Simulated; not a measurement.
# Ga3Nb, a composed functional: a self-consistent calculation at fixed positions

Program: an electronic-structure code (development build), plane waves with its own PAW datasets. The cell is a known structure type with other elements put in, at an estimated volume. It was generated, and needn't be a real material.

## Input

Lengths are in Å, energies in eV and positions fractional. Keys for the starting density, mixing and convergence are left out.

```yaml
crystal:
  lattice:
    - [4.130428, 0.0, 0.0]
    - [0.0, 4.130428, 0.0]
    - [0.0, 0.0, 4.130428]
  atoms:
    - { symbol: Ga, position: [0.0, 0.5, 0.5] }
    - { symbol: Ga, position: [0.5, 0.0, 0.5] }
    - { symbol: Ga, position: [0.5, 0.5, 0.0] }
    - { symbol: Nb, position: [0.0, 0.0, 0.0] }
kpoints:
  mp_grid: { grid: [4, 4, 4], shift: [0.0, 0.0, 0.0] }
magnetization:
  spin_polarized: false
scf:
  occupations: { method: cold, width: 0.0343 }
  lower_state_search: "off"
hamiltonian:
  pseudopotentials: { kind: paw }
  xc:
    exchange: { pbe: { weight: 1.0, kappa: 0.749, mu: 0.2766 } }
    correlation: { pbe: { weight: 1.0, beta: 0.0698 } }
basis:
  ecutwfc: 420
```

## Result

- Free energy: -16005.5680 eV per cell, -4001.3920 eV per atom (its zero depends on the PAW datasets)
- Energy extrapolated to zero smearing: -16005.5683 eV per cell
- Valence electrons: 52
- k-points at the start of the run: 10
- Spin: not polarised

Electrons near each atom are the smooth valence density's integral over a sphere (radii in Å: Ga 1.40, Nb 1.40). The spheres may overlap, only waves up to 11 Å⁻¹ are summed, and the values aren't ionic charges.

| Atom | Electrons |
|---|---|
| Ga 1 | 12.07 |
| Ga 2 | 12.07 |
| Ga 3 | 12.07 |
| Nb 4 | 11.27 |

Long-wave Fourier components of the smooth valence density, as the integral over the cell of the density times exp(-iG·r), in electrons:

| h k l | d, Å | Re | Im |
|---|---|---|---|
| 0 0 1 | 4.130 | -1.49 | 0.00 |
| 0 1 0 | 4.130 | -1.49 | 0.00 |
| 1 0 0 | 4.130 | -1.49 | 0.00 |
| 0 1 1 | 2.921 | -2.44 | 0.00 |
| 0 1 -1 | 2.921 | -2.44 | 0.00 |
| 1 0 1 | 2.921 | -2.44 | 0.00 |
| 1 0 -1 | 2.921 | -2.44 | 0.00 |
| 1 1 0 | 2.921 | -2.44 | 0.00 |
| 1 -1 0 | 2.921 | -2.44 | 0.00 |
| 1 1 1 | 2.385 | 28.6 | 0.00 |
| 1 1 -1 | 2.385 | 28.6 | 0.00 |
| 1 -1 1 | 2.385 | 28.6 | 0.00 |
| 1 -1 -1 | 2.385 | 28.6 | 0.00 |
| 0 0 2 | 2.065 | 25.1 | 0.00 |

This state isn't known to be the ground state.
